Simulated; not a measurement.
# H4O4I4Br4, PBE: a self-consistent calculation at fixed positions

Program: an electronic-structure code (development build), plane waves with its own PAW datasets. The cell is a known structure type with other elements put in, then strained and with its atoms displaced. It was generated, and needn't be a real material.

## Input

Lengths are in Å, energies in eV and positions fractional. Keys for the starting density, mixing and convergence are left out.

```yaml
crystal:
  lattice:
    - [7.534258, -0.052126, 0.051554]
    - [-0.028833, 4.177725, -0.049376]
    - [0.069903, -0.121035, 10.211141]
  atoms:
    - { symbol: H, position: [0.296275, 0.239558, 0.388985] }
    - { symbol: H, position: [0.205723, 0.738389, 0.890954] }
    - { symbol: H, position: [0.797748, 0.240996, 0.114534] }
    - { symbol: H, position: [0.701377, 0.739918, 0.607334] }
    - { symbol: O, position: [0.368252, 0.247103, 0.464398] }
    - { symbol: O, position: [0.12985, 0.74691, 0.966741] }
    - { symbol: O, position: [0.876097, 0.252975, 0.042107] }
    - { symbol: O, position: [0.623964, 0.76302, 0.538552] }
    - { symbol: I, position: [0.193004, 0.238197, 0.088098] }
    - { symbol: I, position: [0.308828, 0.762627, 0.581856] }
    - { symbol: I, position: [0.704504, 0.246161, 0.411275] }
    - { symbol: I, position: [0.808028, 0.741815, 0.925525] }
    - { symbol: Br, position: [0.063537, 0.732719, 0.316835] }
    - { symbol: Br, position: [0.441587, 0.242569, 0.825249] }
    - { symbol: Br, position: [0.554471, 0.751084, 0.180899] }
    - { symbol: Br, position: [0.949274, 0.247917, 0.676766] }
kpoints:
  mp_grid: { grid: [3, 4, 2], shift: [0.0, 0.0, 0.5] }
magnetization:
  spin_polarized: false
scf:
  occupations: { method: fermi_dirac }
  lower_state_search: "off"
hamiltonian:
  pseudopotentials: { kind: paw }
  xc: pbe
basis:
  ecutwfc: 420
```

## Result

- Free energy: -43506.2948 eV per cell, -2719.1434 eV per atom (its zero depends on the PAW datasets)
- Energy extrapolated to zero smearing: -43506.0479 eV per cell
- Valence electrons: 124
- k-points at the start of the run: 12
- Spin: not polarised

Electrons near each atom are the smooth valence density's integral over a sphere (radii in Å: H 0.66, O 0.95, I 1.40, Br 1.40). The spheres may overlap, only waves up to 11 Å⁻¹ are summed, and the values aren't ionic charges.

| Atom | Electrons |
|---|---|
| H 1 | 1.10 |
| H 2 | 1.07 |
| H 3 | 1.11 |
| H 4 | 1.16 |
| O 5 | 5.71 |
| O 6 | 5.71 |
| O 7 | 5.72 |
| O 8 | 5.73 |
| I 9 | 14.78 |
| I 10 | 14.76 |
| I 11 | 14.79 |
| I 12 | 14.78 |
| Br 13 | 5.92 |
| Br 14 | 5.92 |
| Br 15 | 5.92 |
| Br 16 | 5.91 |

Long-wave Fourier components of the smooth valence density, as its integral over the cell times exp(-iG·r), in electrons:

| h k l | d, Å | Re | Im |
|---|---|---|---|
| 0 0 1 | 10.208 | 0.50 | -2.26 |
| 1 0 0 | 7.533 | 0.97 | -0.54 |
| 1 0 1 | 6.101 | 24.4 | -0.50 |
| 1 0 -1 | 6.023 | 22.9 | 1.36 |
| 0 0 2 | 5.104 | 34.2 | -1.33 |
| 1 0 2 | 4.252 | -26.3 | 0.35 |
| 1 0 -2 | 4.199 | 27.3 | 1.08 |
| 0 1 0 | 4.177 | 1.69 | -0.11 |
| 0 1 -1 | 3.898 | 14.1 | 0.32 |
| 0 1 1 | 3.834 | -16.6 | 0.61 |
| 2 0 0 | 3.767 | -26.9 | 1.34 |
| 1 -1 0 | 3.674 | -1.57 | -0.30 |
| 1 1 0 | 3.632 | -1.06 | -2.87 |
| 2 0 1 | 3.549 | -16.9 | 1.04 |

This state isn't known to be the ground state.
